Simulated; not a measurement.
# Cs3Ag3As2, PBE: a self-consistent calculation at fixed positions

Program: an electronic-structure code (development build), plane waves with its own PAW datasets. The cell is a known structure type with other elements put in, then strained and with its atoms displaced. It was generated, and needn't be a real material.

## Input

Lengths are in Å, energies in eV and positions fractional. Keys for the starting density, mixing and convergence are left out.

```yaml
crystal:
  lattice:
    - [3.046612, 5.347661, 0.046591]
    - [-3.067225, 5.359562, 0.031153]
    - [-3.042013, 1.843813, 7.452246]
  atoms:
    - { symbol: Cs, position: [0.50047, 0.999978, 0.506297] }
    - { symbol: Ag, position: [0.486773, 0.474185, 0.009488] }
    - { symbol: Ag, position: [0.934793, 0.543803, 0.985965] }
    - { symbol: Ag, position: [0.516836, 0.944329, 0.007569] }
    - { symbol: Cs, position: [0.121279, 0.830513, 0.256215] }
    - { symbol: Cs, position: [0.887545, 0.214025, 0.729446] }
    - { symbol: As, position: [0.754624, 0.488964, 0.281402] }
    - { symbol: As, position: [0.250902, 0.540623, 0.728608] }
kpoints:
  mp_grid: { grid: [4, 4, 3], shift: [0.5, 0.5, 0.0] }
magnetization:
  spin_polarized: false
scf:
  occupations: { method: fermi_dirac }
  lower_state_search: "off"
hamiltonian:
  pseudopotentials: { kind: paw }
  xc: pbe
basis:
  ecutwfc: 420
```

## Result

- Free energy: -49497.6787 eV per cell, -6187.2098 eV per atom (its zero depends on the PAW datasets)
- Energy extrapolated to zero smearing: -49497.6782 eV per cell
- Valence electrons: 114
- k-points at the start of the run: 24
- Spin: not polarised

Electrons near each atom are the smooth valence density's integral over a sphere (radii in Å: Cs 1.40, Ag 1.40, As 1.40). The spheres may overlap, only waves up to 11 Å⁻¹ are summed, and the values aren't ionic charges.

| Atom | Electrons |
|---|---|
| Cs 1 | 6.69 |
| Ag 2 | 18.04 |
| Ag 3 | 18.07 |
| Ag 4 | 18.10 |
| Cs 5 | 6.73 |
| Cs 6 | 6.73 |
| As 7 | 14.05 |
| As 8 | 13.96 |

Long-wave Fourier components of the smooth valence density, as its integral over the cell times exp(-iG·r), in electrons:

| h k l | d, Å | Re | Im |
|---|---|---|---|
| 0 0 1 | 7.446 | 39.8 | 0.05 |
| 1 1 0 | 5.189 | -7.82 | -4.36 |
| 0 1 1 | 5.177 | -11.9 | 5.45 |
| 1 0 0 | 5.170 | -14.4 | 6.66 |
| 1 1 1 | 4.855 | -31.1 | -0.87 |
| 0 1 0 | 4.796 | -31.6 | 9.03 |
| 1 0 -1 | 4.767 | -29.5 | 3.07 |
| 1 0 1 | 3.867 | 4.57 | 7.49 |
| 0 1 2 | 3.857 | 7.53 | 0.82 |
| 1 1 -1 | 3.837 | 7.20 | -1.06 |
| 0 0 2 | 3.723 | 16.9 | -0.25 |
| 1 1 2 | 3.455 | -20.2 | -4.32 |
| 0 1 -1 | 3.416 | -17.4 | 7.96 |
| 1 0 -2 | 3.397 | -16.9 | 1.35 |

This state isn't known to be the ground state.
